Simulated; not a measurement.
# Pt2Sb4, a composed functional: a self-consistent calculation at fixed positions

Program: an electronic-structure code (development build), plane waves with its own PAW datasets. The cell is a known structure type with other elements put in, then strained and with its atoms displaced. It was generated, and needn't be a real material.

## Input

Lengths are in Å, energies in eV and positions fractional. Keys for the starting density, mixing and convergence are left out.

```yaml
crystal:
  lattice:
    - [5.27747, -0.08177, -0.004738]
    - [-0.09967, 6.660691, 0.072658]
    - [-0.003181, 0.040027, 3.694671]
  atoms:
    - { symbol: Pt, position: [0.947657, 0.978494, 0.995729] }
    - { symbol: Pt, position: [0.441583, 0.511134, 0.446502] }
    - { symbol: Sb, position: [0.227555, 0.371875, 0.037122] }
    - { symbol: Sb, position: [0.820865, 0.627789, 0.017968] }
    - { symbol: Sb, position: [0.691561, 0.090144, 0.442914] }
    - { symbol: Sb, position: [0.353763, 0.854728, 0.470285] }
kpoints:
  mp_grid: { grid: [4, 3, 5], shift: [0.0, 0.0, 0.0] }
magnetization:
  spin_polarized: false
scf:
  occupations: { method: fermi_dirac }
  lower_state_search: "off"
hamiltonian:
  pseudopotentials: { kind: paw }
  xc: { exchange: r2scan, correlation: pbe }
basis:
  ecutwfc: 500
```

## Result

- Free energy: -51060.4522 eV per cell, -8510.0754 eV per atom (its zero depends on the PAW datasets)
- Energy extrapolated to zero smearing: -51060.4144 eV per cell
- Valence electrons: 96
- k-points at the start of the run: 31
- Spin: not polarised

Electrons near each atom are the smooth valence density's integral over a sphere (radii in Å: Pt 1.40, Sb 1.40). The spheres may overlap, only waves up to 11 Å⁻¹ are summed, and the values aren't ionic charges.

| Atom | Electrons |
|---|---|
| Pt 1 | 17.44 |
| Pt 2 | 17.79 |
| Sb 3 | 13.78 |
| Sb 4 | 13.32 |
| Sb 5 | 13.69 |
| Sb 6 | 13.56 |

Long-wave Fourier components of the smooth valence density, as its integral over the cell times exp(-iG·r), in electrons:

| h k l | d, Å | Re | Im |
|---|---|---|---|
| 0 1 0 | 6.657 | 0.79 | 6.64 |
| 1 0 0 | 5.276 | -4.60 | 0.07 |
| 1 -1 0 | 4.197 | 16.7 | 13.4 |
| 1 1 0 | 4.075 | 10.9 | 13.1 |
| 0 0 1 | 3.694 | 1.18 | -13.0 |
| 0 2 0 | 3.329 | 24.2 | 2.16 |
| 0 1 1 | 3.260 | -4.41 | 0.90 |
| 0 1 -1 | 3.201 | -2.48 | -4.15 |
| 1 0 -1 | 3.028 | 34.4 | 0.82 |
| 1 0 1 | 3.024 | 32.5 | 11.0 |
| 1 -2 0 | 2.855 | -28.7 | 5.36 |
| 1 -1 -1 | 2.793 | 19.9 | -7.58 |
| 1 2 0 | 2.777 | 27.3 | 3.87 |
| 1 1 1 | 2.754 | -14.9 | 2.49 |

This state isn't known to be the ground state.
